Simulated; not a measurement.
# Cl4Rb2V, r2SCAN: a self-consistent calculation at fixed positions

Program: an electronic-structure code (development build), plane waves with its own PAW datasets. The cell is a known structure type with other elements put in, at an estimated volume. It was generated, and needn't be a real material.

## Input

Lengths are in Å, energies in eV and positions fractional. Keys for the starting density, mixing and convergence are left out.

```yaml
crystal:
  lattice:
    - [0.0, 4.98989067, 0.0]
    - [4.98989067, 0.0, 0.0]
    - [2.49494533, 2.49494533, -7.97394429]
  atoms:
    - { symbol: Cl, position: [0.1546, 0.1546, 0.6908] }
    - { symbol: Cl, position: [0.8454, 0.8454, 0.3092] }
    - { symbol: Rb, position: [0.3551, 0.3551, 0.2898] }
    - { symbol: Rb, position: [0.6449, 0.6449, 0.7102] }
    - { symbol: Cl, position: [0.5, 0.0, 0.0] }
    - { symbol: Cl, position: [0.0, 0.5, 0.0] }
    - { symbol: V, position: [0.0, 0.0, 0.0] }
kpoints:
  mp_grid: { grid: [4, 4, 3], shift: [0.5, 0.5, 0.0] }
magnetization:
  spin_polarized: false
scf:
  occupations: { method: cold, width: 0.0272 }
  lower_state_search: "off"
hamiltonian:
  pseudopotentials: { kind: paw }
  xc: r2scan
basis:
  ecutwfc: 500
```

## Result

- Free energy: -13819.0020 eV per cell, -1974.1431 eV per atom (its zero depends on the PAW datasets)
- Energy extrapolated to zero smearing: -13819.0005 eV per cell
- Valence electrons: 59
- k-points at the start of the run: 16
- Spin: not polarised

Electrons near each atom are the smooth valence density's integral over a sphere (radii in Å: Cl 1.28, Rb 1.40, V 1.40). The spheres may overlap, only waves up to 11 Å⁻¹ are summed, and the values aren't ionic charges.

| Atom | Electrons |
|---|---|
| Cl 1 | 6.26 |
| Cl 2 | 6.26 |
| Rb 3 | 7.45 |
| Rb 4 | 7.45 |
| Cl 5 | 6.29 |
| Cl 6 | 6.29 |
| V 7 | 11.92 |

Long-wave Fourier components of the smooth valence density, as its integral over the cell times exp(-iG·r), in electrons:

| h k l | d, Å | Re | Im |
|---|---|---|---|
| 0 0 1 | 7.974 | 16.3 | 0.00 |
| 0 1 0 | 4.762 | 8.92 | 0.00 |
| 0 1 1 | 4.762 | 8.92 | 0.00 |
| 1 0 0 | 4.762 | 8.92 | 0.00 |
| 1 0 1 | 4.762 | 8.92 | 0.00 |
| 0 0 2 | 3.987 | 2.35 | 0.00 |
| 0 1 2 | 3.638 | 10.0 | 0.00 |
| 0 1 -1 | 3.638 | 10.0 | 0.00 |
| 1 0 2 | 3.638 | 10.0 | 0.00 |
| 1 0 -1 | 3.638 | 10.0 | 0.00 |
| 1 -1 0 | 3.528 | 19.2 | 0.00 |
| 1 1 1 | 3.528 | 19.2 | 0.00 |
| 1 -1 1 | 3.227 | -4.20 | 0.00 |
| 1 -1 -1 | 3.227 | -4.20 | 0.00 |

This state isn't known to be the ground state.
